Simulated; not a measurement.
# Ba2Zn2S2O2, r2SCAN: a self-consistent calculation at fixed positions

Program: an electronic-structure code (development build), plane waves with its own PAW datasets. The cell matches entry 4310117 of the Crystallography Open Database, at 1.037 times its volume per atom.

## Input

Lengths are in Å, energies in eV and positions fractional. Keys for the starting density, mixing and convergence are left out.

```yaml
crystal:
  lattice:
    - [4.009689, 0.0, 0.0]
    - [2.004844, -6.504573, 0.0]
    - [0.0, 0.0, -6.191289]
  atoms:
    - { symbol: Ba, position: [0.39205, 0.2159, 0.75] }
    - { symbol: Ba, position: [0.60795, 0.7841, 0.25] }
    - { symbol: Zn, position: [0.09778, 0.80444, 0.75] }
    - { symbol: Zn, position: [0.90222, 0.19556, 0.25] }
    - { symbol: S, position: [0.69394, 0.61212, 0.75] }
    - { symbol: S, position: [0.30606, 0.38788, 0.25] }
    - { symbol: O, position: [0.0, 0.0, 0.0] }
    - { symbol: O, position: [0.0, 0.0, 0.5] }
kpoints:
  mp_grid: { grid: [5, 3, 3], shift: [0.5, 0.0, 0.0] }
magnetization:
  spin_polarized: false
scf:
  occupations: { method: gaussian, width: 0.1471 }
  lower_state_search: "off"
hamiltonian:
  pseudopotentials: { kind: paw }
  xc: r2scan
basis:
  ecutwfc: 500
```

## Result

- Free energy: -21540.2335 eV per cell, -2692.5292 eV per atom (its zero depends on the PAW datasets)
- Energy extrapolated to zero smearing: -21540.2335 eV per cell
- Valence electrons: 68
- k-points at the start of the run: 16
- Spin: not polarised

Electrons near each atom are the smooth valence density's integral over a sphere (radii in Å: Ba 1.40, Zn 1.40, S 1.32, O 0.95). The spheres may overlap, only waves up to 11 Å⁻¹ are summed, and the values aren't ionic charges.

| Atom | Electrons |
|---|---|
| Ba 1 | 7.36 |
| Ba 2 | 7.36 |
| Zn 3 | 11.54 |
| Zn 4 | 11.54 |
| S 5 | 5.41 |
| S 6 | 5.41 |
| O 7 | 5.67 |
| O 8 | 5.67 |

Long-wave Fourier components of the smooth valence density, as its integral over the cell times exp(-iG·r), in electrons:

| h k l | d, Å | Re | Im |
|---|---|---|---|
| 0 1 0 | 6.505 | 14.2 | 0.00 |
| 0 1 1 | 4.485 | -12.9 | 0.00 |
| 0 1 -1 | 4.485 | 12.9 | 0.00 |
| 1 0 0 | 3.832 | 15.4 | 0.00 |
| 1 1 0 | 3.832 | 15.4 | 0.00 |
| 1 1 1 | 3.258 | -9.25 | 0.00 |
| 1 1 -1 | 3.258 | 9.25 | 0.00 |
| 1 0 1 | 3.258 | 9.25 | 0.00 |
| 1 0 -1 | 3.258 | -9.25 | 0.00 |
| 0 2 0 | 3.252 | -10.1 | 0.00 |
| 0 0 2 | 3.096 | -20.5 | 0.00 |
| 1 2 0 | 2.944 | 12.1 | 0.00 |
| 1 -1 0 | 2.944 | 12.1 | 0.00 |
| 0 2 1 | 2.879 | -2.77 | 0.00 |

This state isn't known to be the ground state.
